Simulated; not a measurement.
# Fe2Te2N4H8, r2SCAN: a self-consistent calculation at fixed positions

Program: an electronic-structure code (development build), plane waves with its own PAW datasets. The cell is a known structure type with other elements put in, at an estimated volume. It was generated, and needn't be a real material.

## Input

Lengths are in Å, energies in eV and positions fractional. Keys for the starting density, mixing and convergence are left out.

```yaml
crystal:
  lattice:
    - [4.21662, 0.0, 0.0]
    - [0.0, 6.896573, 0.0]
    - [-1.131892, 0.0, 7.205085]
  atoms:
    - { symbol: Fe, position: [0.7668, 0.9555, 0.5505] }
    - { symbol: Fe, position: [0.2332, 0.4555, 0.4495] }
    - { symbol: Te, position: [0.78305, 0.3284, 0.62736] }
    - { symbol: Te, position: [0.21695, 0.8284, 0.37264] }
    - { symbol: "N", position: [0.831, 0.836, 0.8168] }
    - { symbol: "N", position: [0.169, 0.336, 0.1832] }
    - { symbol: H, position: [0.812, 0.689093, 0.805491] }
    - { symbol: H, position: [0.188, 0.189093, 0.194509] }
    - { symbol: H, position: [0.057964, 0.866337, 0.880531] }
    - { symbol: H, position: [0.942036, 0.366337, 0.119469] }
    - { symbol: "N", position: [0.606, 0.904, 0.9323] }
    - { symbol: "N", position: [0.394, 0.404, 0.0677] }
    - { symbol: H, position: [0.602, 0.0404, 0.9186] }
    - { symbol: H, position: [0.398, 0.5404, 0.0814] }
    - { symbol: H, position: [0.7532, 0.8815, 0.0581] }
    - { symbol: H, position: [0.2468, 0.3815, 0.9419] }
kpoints:
  mp_grid: { grid: [4, 3, 3], shift: [0.5, 0.0, 0.0] }
magnetization:
  spin_polarized: false
scf:
  occupations: { method: gaussian, width: 0.0325 }
  lower_state_search: "off"
hamiltonian:
  pseudopotentials: { kind: paw }
  xc: r2scan
basis:
  ecutwfc: 500
```

## Result

- Free energy: -24624.8830 eV per cell, -1539.0552 eV per atom (its zero depends on the PAW datasets)
- Energy extrapolated to zero smearing: -24624.8789 eV per cell
- Valence electrons: 92
- k-points at the start of the run: 12
- Spin: not polarised

Electrons near each atom are the smooth valence density's integral over a sphere (radii in Å: Fe 1.40, Te 1.40, N 1.02, H 0.66). The spheres may overlap, only waves up to 11 Å⁻¹ are summed, and the values aren't ionic charges.

| Atom | Electrons |
|---|---|
| Fe 1 | 15.46 |
| Fe 2 | 15.46 |
| Te 3 | 14.17 |
| Te 4 | 14.17 |
| N 5 | 5.53 |
| N 6 | 5.53 |
| H 7 | 0.96 |
| H 8 | 0.96 |
| H 9 | 0.96 |
| H 10 | 0.96 |
| N 11 | 5.55 |
| N 12 | 5.55 |
| H 13 | 1.12 |
| H 14 | 1.12 |
| H 15 | 0.95 |
| H 16 | 0.95 |

Long-wave Fourier components of the smooth valence density, as its integral over the cell times exp(-iG·r), in electrons:

| h k l | d, Å | Re | Im |
|---|---|---|---|
| 0 0 1 | 7.205 | -31.2 | 0.00 |
| 0 1 1 | 4.982 | 3.53 | 7.17 |
| 0 1 -1 | 4.982 | -3.53 | -7.17 |
| 1 0 0 | 4.165 | 5.84 | 0.00 |
| 1 0 -1 | 3.876 | 23.0 | 0.00 |
| 0 0 2 | 3.603 | 20.3 | 0.00 |
| 1 1 0 | 3.566 | 2.09 | 21.9 |
| 1 -1 0 | 3.566 | -2.09 | 21.9 |
| 0 2 0 | 3.448 | 8.38 | 45.3 |
| 1 0 1 | 3.386 | -39.7 | 0.00 |
| 1 1 -1 | 3.379 | -11.2 | -8.45 |
| 1 -1 -1 | 3.379 | 11.2 | -8.45 |
| 0 1 2 | 3.193 | -21.9 | 3.74 |
| 0 1 -2 | 3.193 | 21.9 | -3.74 |

This state isn't known to be the ground state.
